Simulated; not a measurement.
# O2HgCs2SrSe, PBE: a self-consistent calculation at fixed positions

Program: an electronic-structure code (development build), plane waves with its own PAW datasets. The cell is a stack of two films. It was generated, and needn't be a real material.

## Input

Lengths are in Å, energies in eV and positions fractional. Keys for the starting density, mixing and convergence are left out.

```yaml
crystal:
  lattice:
    - [4.448266, 0.008733, -0.016078]
    - [-0.008733, -4.346888, -0.046189]
    - [-0.04015, 0.115346, 10.960337]
  atoms:
    - { symbol: O, position: [0.196783, 0.414788, 0.584882] }
    - { symbol: O, position: [0.824682, 0.87026, 0.273619] }
    - { symbol: Hg, position: [0.798485, 0.870257, 0.096064] }
    - { symbol: Cs, position: [0.266294, 0.443181, 0.307769] }
    - { symbol: Cs, position: [0.750804, 0.935994, 0.536592] }
    - { symbol: Sr, position: [0.99755, 0.513092, 0.830999] }
    - { symbol: Se, position: [0.459787, 0.973691, 0.827151] }
kpoints:
  mp_grid: { grid: [4, 4, 2], shift: [0.5, 0.0, 0.5] }
magnetization:
  spin_polarized: false
scf:
  occupations: { method: fermi_dirac }
  lower_state_search: "off"
hamiltonian:
  pseudopotentials: { kind: paw }
  xc: pbe
basis:
  ecutwfc: 420
```

## Result

- Free energy: -35304.4966 eV per cell, -5043.4995 eV per atom (its zero depends on the PAW datasets)
- Energy extrapolated to zero smearing: -35304.4268 eV per cell
- Valence electrons: 76
- k-points at the start of the run: 16
- Spin: not polarised

Electrons near each atom are the smooth valence density's integral over a sphere (radii in Å: O 0.95, Hg 1.40, Cs 1.40, Sr 1.40, Se 1.40). The spheres may overlap, only waves up to 11 Å⁻¹ are summed, and the values aren't ionic charges.

| Atom | Electrons |
|---|---|
| O 1 | 5.39 |
| O 2 | 5.57 |
| Hg 3 | 18.68 |
| Cs 4 | 6.72 |
| Cs 5 | 6.70 |
| Sr 6 | 8.02 |
| Se 7 | 14.95 |

Long-wave Fourier components of the smooth valence density, as its integral over the cell times exp(-iG·r), in electrons:

| h k l | d, Å | Re | Im |
|---|---|---|---|
| 0 0 1 | 10.958 | 10.6 | 2.34 |
| 0 0 2 | 5.479 | -7.54 | 0.14 |
| 1 0 0 | 4.448 | 2.12 | 11.6 |
| 0 1 0 | 4.346 | 16.3 | 15.5 |
| 1 0 -1 | 4.132 | -13.4 | 20.5 |
| 1 0 1 | 4.111 | 12.0 | 1.98 |
| 0 1 -1 | 4.070 | 5.16 | 11.8 |
| 0 1 1 | 4.011 | 19.4 | 10.1 |
| 0 0 3 | 3.653 | -18.3 | -1.12 |
| 1 0 -2 | 3.466 | -9.44 | 16.2 |
| 1 0 2 | 3.441 | 17.6 | -3.58 |
| 0 1 -2 | 3.441 | -5.45 | 2.97 |
| 0 1 2 | 3.370 | 5.67 | -2.77 |
| 1 -1 0 | 3.115 | 3.80 | 15.9 |

This state isn't known to be the ground state.
